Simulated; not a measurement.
# Cr2S4Ag2Eu2Be3B5, PBE: a self-consistent calculation at fixed positions

Program: an electronic-structure code (development build), plane waves with its own PAW datasets. The cell is a stack of two films. It was generated, and needn't be a real material.

## Input

Lengths are in Å, energies in eV and positions fractional. Keys for the starting density, mixing and convergence are left out.

```yaml
crystal:
  lattice:
    - [3.789804, 0.082936, 0.031949]
    - [-2.029961, -6.165784, -0.079637]
    - [0.113955, 0.139437, 13.904164]
  atoms:
    - { symbol: Cr, position: [0.123424, 0.334818, 0.128146] }
    - { symbol: Cr, position: [0.679381, 0.388304, 0.373587] }
    - { symbol: S, position: [0.724866, 0.536915, 0.184859] }
    - { symbol: S, position: [0.228044, 0.60588, 0.436724] }
    - { symbol: S, position: [0.519191, 0.13283, 0.06136] }
    - { symbol: S, position: [0.057017, 0.199581, 0.306503] }
    - { symbol: Ag, position: [0.342259, 0.77643, 0.092591] }
    - { symbol: Ag, position: [0.858542, 0.83787, 0.336202] }
    - { symbol: Eu, position: [0.921702, 0.436323, 0.608895] }
    - { symbol: Eu, position: [0.823124, 0.232719, 0.841337] }
    - { symbol: Be, position: [0.249142, 0.984492, 0.685714] }
    - { symbol: Be, position: [0.569566, 0.699127, 0.761575] }
    - { symbol: B, position: [0.368848, 0.716288, 0.890862] }
    - { symbol: B, position: [0.975383, 0.951361, 0.570842] }
    - { symbol: Be, position: [0.8655, 0.745916, 0.9334] }
    - { symbol: B, position: [0.421983, 0.361556, 0.733644] }
    - { symbol: B, position: [0.639219, 0.876926, 0.647418] }
    - { symbol: B, position: [0.093802, 0.772495, 0.804575] }
kpoints:
  mp_grid: { grid: [5, 3, 2], shift: [0.0, 0.0, 0.5] }
magnetization:
  spin_polarized: false
scf:
  occupations: { method: fermi_dirac }
  lower_state_search: "off"
hamiltonian:
  pseudopotentials: { kind: paw }
  xc: pbe
basis:
  ecutwfc: 420
```

## Result

- Free energy: -44116.0113 eV per cell, -2450.8895 eV per atom (its zero depends on the PAW datasets)
- Energy extrapolated to zero smearing: -44114.9616 eV per cell
- Valence electrons: 145
- k-points at the start of the run: 15
- Spin: not polarised

Electrons near each atom are the smooth valence density's integral over a sphere (radii in Å: Cr 1.40, S 1.32, Ag 1.40, Eu 1.40, Be 1.31, B 1.15). The spheres may overlap, only waves up to 11 Å⁻¹ are summed, and the values aren't ionic charges.

| Atom | Electrons |
|---|---|
| Cr 1 | 13.26 |
| Cr 2 | 13.26 |
| S 3 | 5.32 |
| S 4 | 5.34 |
| S 5 | 5.45 |
| S 6 | 5.46 |
| Ag 7 | 18.13 |
| Ag 8 | 18.07 |
| Eu 9 | 14.74 |
| Eu 10 | 14.73 |
| Be 11 | 2.16 |
| Be 12 | 2.36 |
| B 13 | 2.81 |
| B 14 | 2.62 |
| Be 15 | 1.91 |
| B 16 | 2.62 |
| B 17 | 2.89 |
| B 18 | 2.82 |

Long-wave Fourier components of the smooth valence density, as its integral over the cell times exp(-iG·r), in electrons:

| h k l | d, Å | Re | Im |
|---|---|---|---|
| 0 0 1 | 13.901 | 2.00 | -21.3 |
| 0 0 2 | 6.950 | -10.1 | -2.57 |
| 0 1 0 | 6.119 | -16.2 | -2.99 |
| 0 1 -1 | 5.642 | -3.08 | -0.12 |
| 0 1 1 | 5.560 | 24.9 | -0.19 |
| 0 1 -2 | 4.639 | -5.39 | -3.56 |
| 0 0 3 | 4.633 | 6.36 | -22.1 |
| 0 1 2 | 4.548 | 0.74 | 16.8 |
| 0 1 -3 | 3.730 | -0.71 | 13.6 |
| 1 -1 0 | 3.663 | -18.6 | 8.55 |
| 0 1 3 | 3.659 | 13.8 | 13.4 |
| 1 0 0 | 3.574 | 17.3 | 14.2 |
| 1 -1 1 | 3.561 | -16.1 | -1.92 |
| 1 -1 -1 | 3.523 | -10.7 | 35.6 |

This state isn't known to be the ground state.
